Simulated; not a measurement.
# Mn2Se2, PBE +U: a self-consistent calculation at fixed positions

Program: an electronic-structure code (development build), plane waves with its own PAW datasets. The cell is a known structure type with other elements put in, at an estimated volume. It was generated, and needn't be a real material.

## Input

Lengths are in Å, energies in eV and positions fractional. Keys for the starting density, mixing and convergence are left out.

```yaml
crystal:
  lattice:
    - [3.02033946, 3.02033946, 0.0]
    - [-3.02033946, 3.02033946, 0.0]
    - [0.0, 0.0, 6.04067891]
  atoms:
    - { symbol: Mn, position: [0.0, 0.0, 0.0], spin: 5.0 }
    - { symbol: Mn, position: [0.5, 0.5, 0.5], spin: -5.0 }
    - { symbol: Se, position: [0.5, 0.0, 0.25] }
    - { symbol: Se, position: [0.0, 0.5, 0.75] }
kpoints:
  mp_grid: { grid: [4, 4, 3], shift: [0.0, 0.0, 0.5] }
magnetization:
  spin_polarized: true
scf:
  occupations: { method: gaussian, width: 0.0146 }
hamiltonian:
  pseudopotentials: { kind: paw }
  xc: pbe
  hubbard:
    projectors: all-electron-ortho-atomic
    sites: [{ species: Mn, l: d, u_eff: 2.74 }]
basis:
  ecutwfc: 420
```

## Result

- Free energy: -18736.3732 eV per cell, -4684.0933 eV per atom (its zero depends on the PAW datasets)
- Energy extrapolated to zero smearing: -18736.3732 eV per cell
- Valence electrons: 62
- k-points at the start of the run: 12
- Spin: collinear
- Total spin moment of the cell: about 0.0 μB

Electrons near each atom are the smooth valence density's integral over a sphere (radii in Å: Mn 1.40, Se 1.40). The spheres may overlap, only waves up to 11 Å⁻¹ are summed, and the values aren't ionic charges. The spin moments are the program's own, from other spheres that don't overlap.

| Atom | Electrons | Spin moment, μB |
|---|---|---|
| Mn 1 | 13.87 | 4.41 |
| Mn 2 | 13.87 | -4.41 |
| Se 3 | 15.13 | 0.00 |
| Se 4 | 15.13 | 0.00 |

Long-wave Fourier components of the smooth valence density, as its integral over the cell times exp(-iG·r), in electrons:

| h k l | d, Å | Re | Im |
|---|---|---|---|
| 0 1 1 | 3.488 | 22.2 | -23.9 |
| 0 1 -1 | 3.488 | 22.2 | 23.9 |
| 1 0 1 | 3.488 | 22.2 | 23.9 |
| 1 0 -1 | 3.488 | 22.2 | -23.9 |
| 1 1 0 | 3.020 | -1.26 | 0.00 |
| 1 -1 0 | 3.020 | -1.26 | 0.00 |
| 0 0 2 | 3.020 | -1.25 | 0.00 |
| 0 2 0 | 2.136 | 32.6 | 0.00 |
| 2 0 0 | 2.136 | 32.6 | 0.00 |
| 1 1 2 | 2.136 | 32.7 | 0.00 |
| 1 1 -2 | 2.136 | 32.7 | 0.00 |
| 1 -1 2 | 2.136 | 32.7 | 0.00 |
| 1 -1 -2 | 2.136 | 32.7 | 0.00 |
| 1 2 1 | 1.821 | 13.7 | 14.0 |

This state isn't known to be the ground state.
